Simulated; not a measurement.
# Si16Lu8Pt16, r2SCAN: a self-consistent calculation at fixed positions

Program: an electronic-structure code (development build), plane waves with its own PAW datasets. The cell is a slab in vacuum. It was generated, and needn't be a real material.

## Input

Lengths are in Å, energies in eV and positions fractional. Keys for the starting density, mixing and convergence are left out.

```yaml
crystal:
  lattice:
    - [4.278071, 0.0, 0.0]
    - [0.059464, 3.925262, 0.0]
    - [0.0, 0.0, 52.754928]
  atoms:
    - { symbol: Si, position: [0.737617, 0.832736, 0.08369] }
    - { symbol: Si, position: [0.199219, 0.388634, 0.180644] }
    - { symbol: Si, position: [0.618802, 0.904683, 0.277712] }
    - { symbol: Si, position: [0.05214, 0.44839, 0.377625] }
    - { symbol: Si, position: [0.489547, 0.970974, 0.474658] }
    - { symbol: Si, position: [0.935333, 0.501007, 0.566501] }
    - { symbol: Si, position: [0.410805, 0.061118, 0.665142] }
    - { symbol: Si, position: [0.819007, 0.538759, 0.762932] }
    - { symbol: Si, position: [0.7755, 0.851355, 0.032337] }
    - { symbol: Si, position: [0.268333, 0.339427, 0.131955] }
    - { symbol: Si, position: [0.632651, 0.881759, 0.22747] }
    - { symbol: Si, position: [0.093515, 0.413493, 0.325673] }
    - { symbol: Si, position: [0.553809, 0.922542, 0.419663] }
    - { symbol: Si, position: [0.017946, 0.458158, 0.516521] }
    - { symbol: Si, position: [0.409861, 0.045518, 0.613399] }
    - { symbol: Si, position: [0.886449, 0.56736, 0.71213] }
    - { symbol: Lu, position: [0.224144, 0.335951, 0.057979] }
    - { symbol: Lu, position: [0.716777, 0.8692, 0.156312] }
    - { symbol: Lu, position: [0.144849, 0.394882, 0.253399] }
    - { symbol: Lu, position: [0.593685, 0.956168, 0.351048] }
    - { symbol: Lu, position: [0.04376, 0.417014, 0.44884] }
    - { symbol: Lu, position: [0.461165, 0.010252, 0.545066] }
    - { symbol: Lu, position: [0.903645, 0.534996, 0.638546] }
    - { symbol: Lu, position: [0.373046, 0.076304, 0.736147] }
    - { symbol: Pt, position: [0.818511, 0.301536, 0.011838] }
    - { symbol: Pt, position: [0.254986, 0.859407, 0.105027] }
    - { symbol: Pt, position: [0.665753, 0.374896, 0.205165] }
    - { symbol: Pt, position: [0.175457, 0.901379, 0.302028] }
    - { symbol: Pt, position: [0.563004, 0.418057, 0.396187] }
    - { symbol: Pt, position: [0.050572, 0.996459, 0.495346] }
    - { symbol: Pt, position: [0.450876, 0.51043, 0.591612] }
    - { symbol: Pt, position: [0.906271, 0.079775, 0.690228] }
    - { symbol: Pt, position: [0.316599, 0.841114, 0.011129] }
    - { symbol: Pt, position: [0.738503, 0.336833, 0.109408] }
    - { symbol: Pt, position: [0.149173, 0.875473, 0.202978] }
    - { symbol: Pt, position: [0.591673, 0.424662, 0.30197] }
    - { symbol: Pt, position: [0.053932, 0.972619, 0.396313] }
    - { symbol: Pt, position: [0.504535, 0.519259, 0.494067] }
    - { symbol: Pt, position: [0.92602, 0.017197, 0.591961] }
    - { symbol: Pt, position: [0.377776, 0.511485, 0.686598] }
kpoints:
  mp_grid: { grid: [4, 5, 1], shift: [0.0, 0.5, 0.0] }
magnetization:
  spin_polarized: false
scf:
  occupations: { method: methfessel_paxton, width: 0.0559 }
  lower_state_search: "off"
hamiltonian:
  pseudopotentials: { kind: paw }
  xc: r2scan
basis:
  ecutwfc: 500
```

## Result

- Free energy: -328789.3036 eV per cell, -8219.7326 eV per atom (its zero depends on the PAW datasets)
- Energy extrapolated to zero smearing: -328789.3027 eV per cell
- Valence electrons: 552
- k-points at the start of the run: 11
- Spin: not polarised

Electrons near each atom are the smooth valence density's integral over a sphere (radii in Å: Si 1.40, Lu 1.40, Pt 1.40). The spheres may overlap, only waves up to 11 Å⁻¹ are summed, and the values aren't ionic charges.

| Atom | Electrons |
|---|---|
| Si 1 | 3.86 |
| Si 2 | 4.00 |
| Si 3 | 3.95 |
| Si 4 | 4.50 |
| Si 5 | 4.65 |
| Si 6 | 3.80 |
| Si 7 | 4.12 |
| Si 8 | 2.88 |
| Si 9 | 4.39 |
| Si 10 | 3.82 |
| Si 11 | 3.96 |
| Si 12 | 3.84 |
| Si 13 | 3.84 |
| Si 14 | 4.18 |
| Si 15 | 4.15 |
| Si 16 | 3.96 |
| Lu 17 | 22.72 |
| Lu 18 | 22.77 |
| Lu 19 | 22.73 |
| Lu 20 | 22.77 |
| Lu 21 | 22.75 |
| Lu 22 | 22.77 |
| Lu 23 | 22.73 |
| Lu 24 | 22.69 |
| Pt 25 | 17.22 |
| Pt 26 | 17.34 |
| Pt 27 | 17.42 |
| Pt 28 | 17.46 |
| Pt 29 | 17.54 |
| Pt 30 | 17.66 |
| Pt 31 | 17.47 |
| Pt 32 | 17.44 |
| Pt 33 | 17.03 |
| Pt 34 | 17.36 |
| Pt 35 | 17.41 |
| Pt 36 | 17.43 |
| Pt 37 | 17.60 |
| Pt 38 | 17.62 |
| Pt 39 | 17.41 |
| Pt 40 | 17.48 |

Long-wave Fourier components of the smooth valence density, as its integral over the cell times exp(-iG·r), in electrons:

| h k l | d, Å | Re | Im |
|---|---|---|---|
| 0 0 1 | 52.755 | -103 | -105 |
| 0 0 2 | 26.378 | 4.65 | -113 |
| 0 0 3 | 17.585 | 49.2 | -42.4 |
| 0 0 4 | 13.189 | 16.0 | -1.44 |
| 0 0 5 | 10.551 | -9.14 | -11.9 |
| 0 0 6 | 8.793 | 8.49 | -38.0 |
| 0 0 7 | 7.536 | 26.0 | -21.9 |
| 0 0 8 | 6.594 | 20.2 | 10.9 |
| 0 0 9 | 5.862 | -7.44 | -13.4 |
| 0 0 10 | 5.276 | 63.5 | -6.58 |
| 0 0 11 | 4.796 | -4.49 | -57.6 |
| 0 0 12 | 4.396 | 9.87 | -9.09 |
| 1 0 0 | 4.278 | -7.95 | -22.1 |
| 1 0 1 | 4.264 | 6.51 | -5.38 |

This state isn't known to be the ground state.
